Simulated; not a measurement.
# TbCo3Os2, PBE +U with spin-orbit coupling: a self-consistent calculation at fixed positions

Program: an electronic-structure code (development build), plane waves with its own PAW datasets. The cell is a known structure type with other elements put in, at an estimated volume. It was generated, and needn't be a real material.

## Input

Lengths are in Å, energies in eV and positions fractional. Keys for the starting density, mixing and convergence are left out.

```yaml
crystal:
  lattice:
    - [2.725468, 4.720648, 0.0]
    - [-2.725468, 4.720648, 0.0]
    - [0.0, 0.0, 3.410899]
  atoms:
    - { symbol: Tb, position: [0.0, 0.0, 0.0] }
    - { symbol: Co, position: [0.5, 0.5, 0.5] }
    - { symbol: Co, position: [0.5, 0.0, 0.5] }
    - { symbol: Co, position: [0.0, 0.5, 0.5] }
    - { symbol: Os, position: [0.3333, 0.3334, 0.0] }
    - { symbol: Os, position: [0.6666, 0.6667, 0.0] }
kpoints:
  mp_grid: { grid: [4, 4, 5], shift: [0.0, 0.0, 0.5] }
magnetization:
  noncollinear: true
  spin_orbit: true
scf:
  occupations: { method: fermi_dirac }
hamiltonian:
  pseudopotentials: { kind: paw_fr }
  xc: pbe
  hubbard:
    projectors: all-electron-ortho-atomic
    sites: [{ species: Os, l: d, u: 7.14, j: 0.72 }]
basis:
  ecutwfc: 420
```

## Result

- Free energy: -48142.5185 eV per cell, -8023.7531 eV per atom (its zero depends on the PAW datasets)
- Energy extrapolated to zero smearing: -48142.1670 eV per cell
- Valence electrons: 102
- k-points at the start of the run: 21
- Spin: spinor wavefunctions, with every site's spin moment under 0.01 μB

Electrons near each atom are the smooth valence density's integral over a sphere (radii in Å: Tb 1.40, Co 1.39, Os 1.40). The spheres may overlap, only waves up to 11 Å⁻¹ are summed, and the values aren't ionic charges.

| Atom | Electrons |
|---|---|
| Tb 1 | 16.90 |
| Co 2 | 17.47 |
| Co 3 | 17.47 |
| Co 4 | 17.47 |
| Os 5 | 15.35 |
| Os 6 | 15.35 |

Eigenvalues of the Hubbard occupation matrices (spin and orbital together):

- Os 5 5d: 0.48 0.48 0.57 0.57 0.76 0.76 0.86 0.86 0.92 0.92
- Os 6 5d: 0.48 0.48 0.57 0.57 0.76 0.76 0.86 0.86 0.92 0.92

Long-wave Fourier components of the smooth valence density, as its integral over the cell times exp(-iG·r), in electrons:

| h k l | d, Å | Re | Im |
|---|---|---|---|
| 0 1 0 | 4.721 | -12.4 | 0.00 |
| 1 0 0 | 4.721 | -12.4 | 0.00 |
| 1 1 0 | 4.721 | -12.4 | 0.00 |
| 0 0 1 | 3.411 | -6.86 | 0.00 |
| 0 1 1 | 2.765 | 14.6 | 0.00 |
| 0 1 -1 | 2.765 | 14.6 | 0.00 |
| 1 0 1 | 2.765 | 14.6 | 0.00 |
| 1 0 -1 | 2.765 | 14.6 | 0.00 |
| 1 1 1 | 2.765 | 14.6 | 0.00 |
| 1 1 -1 | 2.765 | 14.6 | 0.00 |
| 1 -1 0 | 2.725 | 15.1 | 0.01 |
| 1 2 0 | 2.725 | 15.1 | -0.01 |
| 2 1 0 | 2.725 | 15.1 | 0.01 |
| 0 2 0 | 2.360 | 35.2 | 0.00 |

A later search on this cell and these settings reached a lower state, so the state above isn't the ground state. An open f shell has many self-consistent states, and a run often ends in a higher one.
